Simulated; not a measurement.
# Sn2Mn2F12, PBE +U: a self-consistent calculation at fixed positions

Program: an electronic-structure code (development build), plane waves with its own PAW datasets. The cell matches entry 1537431 of the Crystallography Open Database, at 1.028 times its volume per atom.

## Input

Lengths are in Å, energies in eV and positions fractional. Keys for the starting density, mixing and convergence are left out.

```yaml
crystal:
  lattice:
    - [0.0, 3.15237229, 9.5112332]
    - [5.46007763, 0.0, 0.0]
    - [0.0, -3.15237229, 4.7556166]
  atoms:
    - { symbol: Sn, position: [0.0, 0.0, 0.0] }
    - { symbol: Sn, position: [0.5, 0.5, 0.0] }
    - { symbol: Mn, position: [0.0, 0.5, 0.5], spin: 4.5 }
    - { symbol: Mn, position: [0.5, 0.0, 0.5], spin: -4.5 }
    - { symbol: F, position: [0.115, 0.306, 0.019] }
    - { symbol: F, position: [0.615, 0.806, 0.019] }
    - { symbol: F, position: [0.22, 0.799, 0.809] }
    - { symbol: F, position: [0.72, 0.299, 0.809] }
    - { symbol: F, position: [0.414, 0.395, 0.421] }
    - { symbol: F, position: [0.914, 0.895, 0.421] }
    - { symbol: F, position: [0.385, 0.194, 0.981] }
    - { symbol: F, position: [0.885, 0.694, 0.981] }
    - { symbol: F, position: [0.28, 0.701, 0.191] }
    - { symbol: F, position: [0.78, 0.201, 0.191] }
    - { symbol: F, position: [0.086, 0.105, 0.579] }
    - { symbol: F, position: [0.586, 0.605, 0.579] }
kpoints:
  mp_grid: { grid: [3, 4, 4], shift: [0.5, 0.0, 0.0] }
magnetization:
  spin_polarized: true
scf:
  occupations: { method: cold, width: 0.0256 }
hamiltonian:
  pseudopotentials: { kind: paw }
  xc: pbe
  hubbard:
    projectors: all-electron-ortho-atomic
    sites: [{ species: Mn, l: d, u: 2.62, j: 0.81 }]
basis:
  ecutwfc: 420
```

## Result

- Free energy: -29547.9707 eV per cell, -1846.7482 eV per atom (its zero depends on the PAW datasets)
- Energy extrapolated to zero smearing: -29547.9707 eV per cell
- Valence electrons: 142
- k-points at the start of the run: 26
- Spin: collinear
- Total spin moment of the cell: about 0.0 μB

Electrons near each atom are the smooth valence density's integral over a sphere (radii in Å: Sn 1.40, Mn 1.40, F 0.96). The spheres may overlap, only waves up to 11 Å⁻¹ are summed, and the values aren't ionic charges. The spin moments are the program's own, from other spheres that don't overlap.

| Atom | Electrons | Spin moment, μB |
|---|---|---|
| Sn 1 | 12.35 | 0.00 |
| Sn 2 | 12.35 | 0.00 |
| Mn 3 | 13.29 | 4.55 |
| Mn 4 | 13.29 | -4.55 |
| F 5 | 6.66 | 0.01 |
| F 6 | 6.66 | -0.01 |
| F 7 | 6.66 | -0.01 |
| F 8 | 6.66 | 0.01 |
| F 9 | 6.66 | -0.01 |
| F 10 | 6.66 | 0.01 |
| F 11 | 6.66 | -0.01 |
| F 12 | 6.66 | 0.01 |
| F 13 | 6.66 | 0.01 |
| F 14 | 6.66 | -0.01 |
| F 15 | 6.66 | 0.01 |
| F 16 | 6.66 | -0.01 |

Long-wave Fourier components of the smooth valence density, as its integral over the cell times exp(-iG·r), in electrons:

| h k l | d, Å | Re | Im |
|---|---|---|---|
| 2 0 1 | 4.756 | -3.01 | 0.00 |
| 1 1 0 | 4.489 | 8.50 | 0.00 |
| 1 -1 0 | 4.489 | 8.50 | 0.00 |
| 0 0 1 | 4.489 | 8.50 | 0.00 |
| 1 1 1 | 3.941 | 33.9 | 0.00 |
| 1 -1 1 | 3.941 | 33.9 | 0.00 |
| 2 0 0 | 3.941 | 33.9 | 0.00 |
| 3 1 1 | 2.848 | 42.4 | 0.00 |
| 3 -1 1 | 2.848 | 42.4 | 0.00 |
| 2 0 2 | 2.848 | 42.4 | 0.00 |
| 0 2 0 | 2.730 | 6.62 | 0.00 |
| 1 1 -1 | 2.730 | 6.62 | 0.00 |
| 1 -1 -1 | 2.730 | 6.62 | 0.00 |
| 3 1 2 | 2.443 | -14.0 | 0.00 |

This state isn't known to be the ground state.
